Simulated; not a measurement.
# RuBi2, PBE: a self-consistent calculation at fixed positions

Program: an electronic-structure code (development build), plane waves with its own PAW datasets. The cell is a known structure type with other elements put in, then strained and with its atoms displaced. It was generated, and needn't be a real material.

## Input

Lengths are in Å, energies in eV and positions fractional. Keys for the starting density, mixing and convergence are left out.

```yaml
crystal:
  lattice:
    - [4.822709, 0.01232, 0.00421]
    - [0.01232, 4.651523, -0.018696]
    - [0.002773, -0.012316, 3.091794]
  atoms:
    - { symbol: Ru, position: [0.017739, 0.97834, 0.012586] }
    - { symbol: Bi, position: [0.018018, 0.504341, 0.479277] }
    - { symbol: Bi, position: [0.541969, 0.000907, 0.518611] }
kpoints:
  mp_grid: { grid: [4, 4, 6], shift: [0.0, 0.5, 0.5] }
magnetization:
  spin_polarized: false
scf:
  occupations: { method: fermi_dirac }
  lower_state_search: "off"
hamiltonian:
  pseudopotentials: { kind: paw }
  xc: pbe
basis:
  ecutwfc: 420
```

## Result

- Free energy: -30669.9629 eV per cell, -10223.3210 eV per atom (its zero depends on the PAW datasets)
- Energy extrapolated to zero smearing: -30669.9237 eV per cell
- Valence electrons: 46
- k-points at the start of the run: 48
- Spin: not polarised

Electrons near each atom are the smooth valence density's integral over a sphere (radii in Å: Ru 1.40, Bi 1.40). The spheres may overlap, only waves up to 11 Å⁻¹ are summed, and the values aren't ionic charges.

| Atom | Electrons |
|---|---|
| Ru 1 | 15.29 |
| Bi 2 | 13.00 |
| Bi 3 | 12.94 |

Long-wave Fourier components of the smooth valence density, as its integral over the cell times exp(-iG·r), in electrons:

| h k l | d, Å | Re | Im |
|---|---|---|---|
| 1 0 0 | 4.823 | 13.3 | 0.24 |
| 0 1 0 | 4.651 | 12.7 | 2.00 |
| 1 1 0 | 3.357 | -6.52 | 3.88 |
| 1 -1 0 | 3.339 | -6.89 | 0.38 |
| 0 0 1 | 3.092 | -6.13 | -0.90 |
| 1 0 1 | 2.605 | 7.79 | -4.16 |
| 1 0 -1 | 2.601 | 8.52 | 0.40 |
| 0 1 -1 | 2.584 | 8.08 | 0.07 |
| 0 1 1 | 2.565 | 8.24 | 1.97 |
| 2 0 0 | 2.411 | 18.4 | -5.99 |
| 0 2 0 | 2.326 | 18.3 | 1.61 |
| 1 1 -1 | 2.279 | 17.8 | -1.52 |
| 1 -1 1 | 2.277 | 17.3 | -4.03 |
| 1 1 1 | 2.269 | 17.5 | -2.46 |

This state isn't known to be the ground state.
